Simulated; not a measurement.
# Au2HfMo, PBE: a self-consistent calculation at fixed positions

Program: an electronic-structure code (development build), plane waves with its own PAW datasets. The cell is disordered. It was generated, and needn't be a real material.

## Input

Lengths are in Å, energies in eV and positions fractional. Keys for the starting density, mixing and convergence are left out.

```yaml
crystal:
  lattice:
    - [4.282441, 0.090681, -0.336669]
    - [0.039989, 4.657904, -0.61794]
    - [-0.121288, 1.348042, 3.332318]
  atoms:
    - { symbol: Au, position: [0.463847, 0.514821, 0.002035] }
    - { symbol: Au, position: [0.260057, 0.047671, 0.329189] }
    - { symbol: Hf, position: [0.800871, 0.986251, 0.792771] }
    - { symbol: Mo, position: [0.034999, 0.540081, 0.444785] }
kpoints:
  mp_grid: { grid: [4, 4, 5], shift: [0.5, 0.5, 0.5] }
magnetization:
  spin_polarized: false
scf:
  occupations: { method: fermi_dirac }
  lower_state_search: "off"
hamiltonian:
  pseudopotentials: { kind: paw }
  xc: pbe
basis:
  ecutwfc: 420
```

## Result

- Free energy: -46973.8688 eV per cell, -11743.4672 eV per atom (its zero depends on the PAW datasets)
- Energy extrapolated to zero smearing: -46973.8086 eV per cell
- Valence electrons: 78
- k-points at the start of the run: 40
- Spin: not polarised

Electrons near each atom are the smooth valence density's integral over a sphere (radii in Å: Au 1.40, Hf 1.40, Mo 1.40). The spheres may overlap, only waves up to 11 Å⁻¹ are summed, and the values aren't ionic charges.

| Atom | Electrons |
|---|---|
| Au 1 | 18.23 |
| Au 2 | 18.34 |
| Hf 3 | 24.17 |
| Mo 4 | 12.88 |

Long-wave Fourier components of the smooth valence density, as its integral over the cell times exp(-iG·r), in electrons:

| h k l | d, Å | Re | Im |
|---|---|---|---|
| 0 1 0 | 4.540 | 10.3 | 1.47 |
| 1 0 0 | 4.266 | 1.31 | -0.44 |
| 0 0 1 | 3.461 | 3.53 | 3.59 |
| 1 1 0 | 3.218 | 4.72 | 11.5 |
| 0 1 1 | 3.169 | -9.55 | 11.2 |
| 1 -1 0 | 3.011 | 13.1 | 8.02 |
| 1 0 -1 | 2.848 | 9.87 | 5.12 |
| 1 -1 -1 | 2.615 | 39.0 | 5.95 |
| 1 0 1 | 2.552 | -37.1 | 10.9 |
| 1 1 1 | 2.479 | -3.82 | 14.9 |
| 0 1 -1 | 2.466 | -1.26 | -7.30 |
| 0 2 0 | 2.270 | 33.6 | -6.54 |
| 1 1 -1 | 2.251 | 34.0 | -0.99 |
| 0 2 1 | 2.168 | -2.97 | 8.77 |

This state isn't known to be the ground state.
